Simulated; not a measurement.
# Y3Ge2NiAl3Tl3Se3As, PBE: a self-consistent calculation at fixed positions

Program: an electronic-structure code (development build), plane waves with its own PAW datasets. The cell is a stack of two films. It was generated, and needn't be a real material.

## Input

Lengths are in Å, energies in eV and positions fractional. Keys for the starting density, mixing and convergence are left out.

```yaml
crystal:
  lattice:
    - [6.209064, 0.01989, 0.075671]
    - [-2.441343, 6.023504, -0.038629]
    - [0.117035, -0.014705, 9.724685]
  atoms:
    - { symbol: "Y", position: [0.799397, 0.767866, 0.108018] }
    - { symbol: "Y", position: [0.214394, 0.372596, 0.117073] }
    - { symbol: "Y", position: [0.39902, 0.958264, 0.118808] }
    - { symbol: Ge, position: [0.450955, 0.68354, 0.337631] }
    - { symbol: Ge, position: [0.138333, 0.027626, 0.334166] }
    - { symbol: Ni, position: [0.796087, 0.351767, 0.108226] }
    - { symbol: Al, position: [0.559837, 0.360676, 0.322405] }
    - { symbol: Al, position: [0.039811, 0.607273, 0.326213] }
    - { symbol: Al, position: [0.809036, 0.134592, 0.333823] }
    - { symbol: Tl, position: [0.786289, 0.588464, 0.566365] }
    - { symbol: Tl, position: [0.946781, 0.347558, 0.891907] }
    - { symbol: Tl, position: [0.552069, 0.720497, 0.885273] }
    - { symbol: Se, position: [0.061276, 0.83395, 0.806052] }
    - { symbol: Se, position: [0.606503, 0.987107, 0.602487] }
    - { symbol: Se, position: [0.212951, 0.385722, 0.599582] }
    - { symbol: As, position: [0.287158, 0.044778, 0.661289] }
kpoints:
  mp_grid: { grid: [3, 3, 2], shift: [0.0, 0.0, 0.5] }
magnetization:
  spin_polarized: false
scf:
  occupations: { method: fermi_dirac }
  lower_state_search: "off"
hamiltonian:
  pseudopotentials: { kind: paw }
  xc: pbe
basis:
  ecutwfc: 420
```

## Result

- Free energy: -83181.4014 eV per cell, -5198.8376 eV per atom (its zero depends on the PAW datasets)
- Energy extrapolated to zero smearing: -83181.2384 eV per cell
- Valence electrons: 190
- k-points at the start of the run: 9
- Spin: not polarised

Electrons near each atom are the smooth valence density's integral over a sphere (radii in Å: Y 1.40, Ge 1.40, Ni 1.38, Al 1.40, Tl 1.40, Se 1.40, As 1.40). The spheres may overlap, only waves up to 11 Å⁻¹ are summed, and the values aren't ionic charges.

| Atom | Electrons |
|---|---|
| Y 1 | 9.09 |
| Y 2 | 9.11 |
| Y 3 | 9.04 |
| Ge 4 | 13.09 |
| Ge 5 | 13.08 |
| Ni 6 | 17.95 |
| Al 7 | 2.30 |
| Al 8 | 2.25 |
| Al 9 | 2.16 |
| Tl 10 | 11.28 |
| Tl 11 | 11.42 |
| Tl 12 | 11.37 |
| Se 13 | 15.28 |
| Se 14 | 15.06 |
| Se 15 | 14.84 |
| As 16 | 14.52 |

Long-wave Fourier components of the smooth valence density, as its integral over the cell times exp(-iG·r), in electrons:

| h k l | d, Å | Re | Im |
|---|---|---|---|
| 0 0 1 | 9.723 | -0.68 | 4.40 |
| 0 1 0 | 6.031 | 5.10 | 6.73 |
| 1 0 0 | 5.761 | 3.94 | -6.48 |
| 1 -1 0 | 5.258 | -2.68 | 0.67 |
| 0 1 -1 | 5.132 | -6.60 | -11.8 |
| 0 1 1 | 5.118 | -19.3 | 7.69 |
| 1 0 1 | 5.003 | 20.3 | 26.0 |
| 1 0 -1 | 4.910 | 7.46 | 12.6 |
| 0 0 2 | 4.861 | -5.54 | -30.7 |
| 1 -1 1 | 4.668 | -8.79 | -1.70 |
| 1 -1 -1 | 4.582 | -20.5 | 0.62 |
| 0 1 -2 | 3.791 | 9.86 | -12.3 |
| 0 1 2 | 3.779 | -49.0 | -9.52 |
| 1 0 2 | 3.755 | 3.66 | 31.5 |

This state isn't known to be the ground state.
